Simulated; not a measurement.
# Cd6RhTe2, r2SCAN: a self-consistent calculation at fixed positions

Program: an electronic-structure code (development build), plane waves with its own PAW datasets. The cell is a known structure type with other elements put in, at an estimated volume. It was generated, and needn't be a real material.

## Input

Lengths are in Å, energies in eV and positions fractional. Keys for the starting density, mixing and convergence are left out.

```yaml
crystal:
  lattice:
    - [3.960155, 6.859186, 0.0]
    - [-3.960155, 6.859186, 0.0]
    - [0.0, 0.0, 3.938502]
  atoms:
    - { symbol: Cd, position: [0.242, 0.758, 0.0] }
    - { symbol: Cd, position: [0.758, 0.0, 0.0] }
    - { symbol: Cd, position: [0.0, 0.242, 0.0] }
    - { symbol: Cd, position: [0.6068, 0.3932, 0.5] }
    - { symbol: Cd, position: [0.3932, 0.0, 0.5] }
    - { symbol: Cd, position: [0.0, 0.6068, 0.5] }
    - { symbol: Rh, position: [0.0, 0.0, 0.5] }
    - { symbol: Te, position: [0.3333, 0.3334, 0.0] }
    - { symbol: Te, position: [0.6667, 0.6666, 0.0] }
kpoints:
  mp_grid: { grid: [3, 3, 5], shift: [0.0, 0.0, 0.5] }
magnetization:
  spin_polarized: false
scf:
  occupations: { method: fermi_dirac, width: 0.1176 }
  lower_state_search: "off"
hamiltonian:
  pseudopotentials: { kind: paw }
  xc: r2scan
basis:
  ecutwfc: 500
```

## Result

- Free energy: -70014.9033 eV per cell, -7779.4337 eV per atom (its zero depends on the PAW datasets)
- Energy extrapolated to zero smearing: -70014.8512 eV per cell
- Valence electrons: 169
- k-points at the start of the run: 12
- Spin: not polarised

Electrons near each atom are the smooth valence density's integral over a sphere (radii in Å: Cd 1.40, Rh 1.40, Te 1.40). The spheres may overlap, only waves up to 11 Å⁻¹ are summed, and the values aren't ionic charges.

| Atom | Electrons |
|---|---|
| Cd 1 | 18.71 |
| Cd 2 | 18.71 |
| Cd 3 | 18.71 |
| Cd 4 | 18.63 |
| Cd 5 | 18.63 |
| Cd 6 | 18.63 |
| Rh 7 | 16.16 |
| Te 8 | 14.16 |
| Te 9 | 14.16 |

Long-wave Fourier components of the smooth valence density, as its integral over the cell times exp(-iG·r), in electrons:

| h k l | d, Å | Re | Im |
|---|---|---|---|
| 0 1 0 | 6.859 | 11.1 | 0.00 |
| 1 1 0 | 6.859 | 11.2 | 0.00 |
| 1 0 0 | 6.859 | 11.2 | 0.00 |
| 1 2 0 | 3.960 | 1.11 | -5.06 |
| 1 -1 0 | 3.960 | 1.11 | -5.06 |
| 2 1 0 | 3.960 | 1.11 | 5.06 |
| 0 0 1 | 3.938 | 9.82 | 0.00 |
| 0 2 0 | 3.430 | 8.05 | 0.00 |
| 2 2 0 | 3.430 | 8.03 | 0.00 |
| 2 0 0 | 3.430 | 8.03 | 0.00 |
| 0 1 1 | 3.416 | 1.95 | 0.00 |
| 0 1 -1 | 3.416 | 1.95 | 0.00 |
| 1 0 1 | 3.416 | 1.97 | 0.00 |
| 1 0 -1 | 3.416 | 1.97 | 0.00 |

This state isn't known to be the ground state.
